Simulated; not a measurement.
# Au4Sn4, r2SCAN: a self-consistent calculation at fixed positions

Program: an electronic-structure code (development build), plane waves with its own PAW datasets. The cell is a slab in vacuum. It was generated, and needn't be a real material.

## Input

Lengths are in Å, energies in eV and positions fractional. Keys for the starting density, mixing and convergence are left out.

```yaml
crystal:
  lattice:
    - [7.65365, 0.0, 0.0]
    - [2.133062, 8.047487, 0.0]
    - [0.0, 0.0, 19.25577949]
  atoms:
    - { symbol: Au, position: [0.834256, 0.054556, 0.53440811] }
    - { symbol: Au, position: [0.813239, 0.644272, 0.55857409] }
    - { symbol: Au, position: [0.44364, 0.677147, 0.45919619] }
    - { symbol: Au, position: [0.414716, 0.227072, 0.45097843] }
    - { symbol: Sn, position: [0.139976, 0.509065, 0.47010057] }
    - { symbol: Sn, position: [0.754218, 0.351842, 0.46477006] }
    - { symbol: Sn, position: [0.196884, 0.033145, 0.48475449] }
    - { symbol: Sn, position: [0.66336, 0.830596, 0.44142591] }
kpoints:
  mp_grid: { grid: [3, 3, 1], shift: [0.5, 0.0, 0.0] }
magnetization:
  spin_polarized: false
scf:
  occupations: { method: fermi_dirac, width: 0.0807 }
  lower_state_search: "off"
hamiltonian:
  pseudopotentials: { kind: paw }
  xc: r2scan
efield:
  axis: 3
  dipole_correction: true
basis:
  ecutwfc: 500
```

## Result

- Free energy: -76802.3107 eV per cell, -9600.2888 eV per atom (its zero depends on the PAW datasets)
- Energy extrapolated to zero smearing: -76802.2397 eV per cell
- Valence electrons: 132
- k-points at the start of the run: 5
- Spin: not polarised

Electrons near each atom are the smooth valence density's integral over a sphere (radii in Å: Au 1.40, Sn 1.40). The spheres may overlap, only waves up to 11 Å⁻¹ are summed, and the values aren't ionic charges.

| Atom | Electrons |
|---|---|
| Au 1 | 17.71 |
| Au 2 | 17.70 |
| Au 3 | 17.89 |
| Au 4 | 17.79 |
| Sn 5 | 12.01 |
| Sn 6 | 12.01 |
| Sn 7 | 12.03 |
| Sn 8 | 12.22 |

Long-wave Fourier components of the smooth valence density, as its integral over the cell times exp(-iG·r), in electrons:

| h k l | d, Å | Re | Im |
|---|---|---|---|
| 0 0 1 | 19.256 | -125 | -11.5 |
| 0 0 2 | 9.628 | 107 | 21.3 |
| 0 1 0 | 8.047 | -1.21 | 5.35 |
| 0 1 1 | 7.425 | -2.55 | -2.83 |
| 0 1 -1 | 7.425 | 4.10 | -5.81 |
| 1 0 0 | 7.398 | -9.92 | 18.0 |
| 1 0 1 | 6.906 | -0.54 | -2.92 |
| 1 0 -1 | 6.906 | 18.5 | -29.4 |
| 0 0 3 | 6.419 | -80.4 | -28.1 |
| 1 1 0 | 6.311 | -9.90 | -2.18 |
| 0 1 2 | 6.175 | 6.44 | -1.71 |
| 0 1 -2 | 6.175 | -5.62 | 4.83 |
| 1 1 1 | 5.997 | 7.39 | 2.71 |
| 1 1 -1 | 5.997 | 9.02 | 1.75 |

This state isn't known to be the ground state.
